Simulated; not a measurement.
# Au3Y, PBE with spin-orbit coupling: a self-consistent calculation at fixed positions

Program: an electronic-structure code (development build), plane waves with its own PAW datasets. The cell is a known structure type with other elements put in, at an estimated volume. It was generated, and needn't be a real material.

## Input

Lengths are in Å, energies in eV and positions fractional. Keys for the starting density, mixing and convergence are left out.

```yaml
crystal:
  lattice:
    - [4.195064, 0.0, 0.0]
    - [0.0, 4.195064, 0.0]
    - [0.0, 0.0, 4.195064]
  atoms:
    - { symbol: Au, position: [0.0, 0.5, 0.5] }
    - { symbol: Au, position: [0.5, 0.0, 0.5] }
    - { symbol: Au, position: [0.5, 0.5, 0.0] }
    - { symbol: "Y", position: [0.0, 0.0, 0.0] }
kpoints:
  mp_grid: { grid: [4, 4, 4], shift: [0.0, 0.0, 0.0] }
magnetization:
  noncollinear: true
  spin_orbit: true
scf:
  occupations: { method: fermi_dirac, width: 0.0608 }
hamiltonian:
  pseudopotentials: { kind: paw_fr }
  xc: pbe
basis:
  ecutwfc: 420
```

## Result

- Free energy: -43411.9147 eV per cell, -10852.9787 eV per atom (its zero depends on the PAW datasets)
- Energy extrapolated to zero smearing: -43411.9035 eV per cell
- Valence electrons: 68
- k-points at the start of the run: 10
- Spin: spinor wavefunctions, with every site's spin moment under 0.01 μB

Electrons near each atom are the smooth valence density's integral over a sphere (radii in Å: Au 1.40, Y 1.40). The spheres may overlap, only waves up to 11 Å⁻¹ are summed, and the values aren't ionic charges.

| Atom | Electrons |
|---|---|
| Au 1 | 17.94 |
| Au 2 | 17.94 |
| Au 3 | 17.94 |
| Y 4 | 8.99 |

Long-wave Fourier components of the smooth valence density, as the integral over the cell of the density times exp(-iG·r), in electrons:

| h k l | d, Å | Re | Im |
|---|---|---|---|
| 0 0 1 | 4.195 | -7.53 | 0.00 |
| 0 1 0 | 4.195 | -7.53 | 0.00 |
| 1 0 0 | 4.195 | -7.53 | 0.00 |
| 0 1 1 | 2.966 | -6.41 | 0.00 |
| 0 1 -1 | 2.966 | -6.41 | 0.00 |
| 1 0 1 | 2.966 | -6.41 | 0.00 |
| 1 0 -1 | 2.966 | -6.41 | 0.00 |
| 1 1 0 | 2.966 | -6.41 | 0.00 |
| 1 -1 0 | 2.966 | -6.41 | 0.00 |
| 1 1 1 | 2.422 | 31.8 | 0.00 |
| 1 1 -1 | 2.422 | 31.8 | 0.00 |
| 1 -1 1 | 2.422 | 31.8 | 0.00 |
| 1 -1 -1 | 2.422 | 31.8 | 0.00 |
| 0 0 2 | 2.098 | 25.8 | 0.00 |

This state isn't known to be the ground state.
